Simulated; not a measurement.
# Pb2Tl4Zr2Se8, PBE: a self-consistent calculation at fixed positions

Program: an electronic-structure code (development build), plane waves with its own PAW datasets. The cell is a slab in vacuum. It was generated, and needn't be a real material.

## Input

Lengths are in Å, energies in eV and positions fractional. Keys for the starting density, mixing and convergence are left out.

```yaml
crystal:
  lattice:
    - [6.996537, 0.0, 0.0]
    - [0.10628, 8.385325, 0.0]
    - [0.0, 0.0, 16.427405]
  atoms:
    - { symbol: Pb, position: [0.786576, 0.67383, 0.040498] }
    - { symbol: Pb, position: [0.283903, 0.42061, 0.045471] }
    - { symbol: Tl, position: [0.984824, 0.421534, 0.265583] }
    - { symbol: Tl, position: [0.975462, 0.919792, 0.269872] }
    - { symbol: Tl, position: [0.439706, 0.172455, 0.272297] }
    - { symbol: Tl, position: [0.498297, 0.671063, 0.274135] }
    - { symbol: Zr, position: [0.782336, 0.164728, 0.046051] }
    - { symbol: Zr, position: [0.293283, 0.928996, 0.052725] }
    - { symbol: Se, position: [0.106414, 0.150822, 0.140629] }
    - { symbol: Se, position: [0.84076, 0.657965, 0.406129] }
    - { symbol: Se, position: [0.356088, 0.426668, 0.401738] }
    - { symbol: Se, position: [0.604512, 0.949378, 0.139166] }
    - { symbol: Se, position: [0.654839, 0.377338, 0.144148] }
    - { symbol: Se, position: [0.295054, 0.889008, 0.397577] }
    - { symbol: Se, position: [0.800834, 0.192775, 0.402586] }
    - { symbol: Se, position: [0.161049, 0.69215, 0.143535] }
kpoints:
  mp_grid: { grid: [3, 2, 1], shift: [0.5, 0.0, 0.0] }
magnetization:
  spin_polarized: false
scf:
  occupations: { method: fermi_dirac }
  lower_state_search: "off"
hamiltonian:
  pseudopotentials: { kind: paw }
  xc: pbe
basis:
  ecutwfc: 420
```

## Result

- Free energy: -121707.4278 eV per cell, -7606.7142 eV per atom (its zero depends on the PAW datasets)
- Energy extrapolated to zero smearing: -121707.0714 eV per cell
- Valence electrons: 232
- k-points at the start of the run: 4
- Spin: not polarised

Electrons near each atom are the smooth valence density's integral over a sphere (radii in Å: Pb 1.40, Tl 1.40, Zr 1.40, Se 1.40). The spheres may overlap, only waves up to 11 Å⁻¹ are summed, and the values aren't ionic charges.

| Atom | Electrons |
|---|---|
| Pb 1 | 11.85 |
| Pb 2 | 11.87 |
| Tl 3 | 11.17 |
| Tl 4 | 11.18 |
| Tl 5 | 11.18 |
| Tl 6 | 11.17 |
| Zr 7 | 9.93 |
| Zr 8 | 9.93 |
| Se 9 | 15.02 |
| Se 10 | 14.58 |
| Se 11 | 14.61 |
| Se 12 | 15.03 |
| Se 13 | 14.98 |
| Se 14 | 14.64 |
| Se 15 | 14.59 |
| Se 16 | 14.96 |

Long-wave Fourier components of the smooth valence density, as its integral over the cell times exp(-iG·r), in electrons:

| h k l | d, Å | Re | Im |
|---|---|---|---|
| 0 0 1 | 16.427 | 29.6 | -150 |
| 0 1 0 | 8.385 | 0.03 | -1.76 |
| 0 0 2 | 8.214 | 0.99 | -15.7 |
| 0 1 1 | 7.469 | 4.56 | -5.87 |
| 0 1 -1 | 7.469 | 8.89 | -0.70 |
| 1 0 0 | 6.996 | -1.13 | -1.14 |
| 1 0 1 | 6.437 | -2.56 | 0.07 |
| 1 0 -1 | 6.437 | 2.89 | -1.34 |
| 0 1 2 | 5.868 | -10.3 | -8.44 |
| 0 1 -2 | 5.868 | 0.58 | 12.4 |
| 0 0 3 | 5.476 | 7.12 | -72.1 |
| 1 1 0 | 5.406 | 9.80 | 0.53 |
| 1 -1 0 | 5.339 | -7.83 | -7.01 |
| 1 0 2 | 5.326 | -1.72 | 3.01 |

This state isn't known to be the ground state.
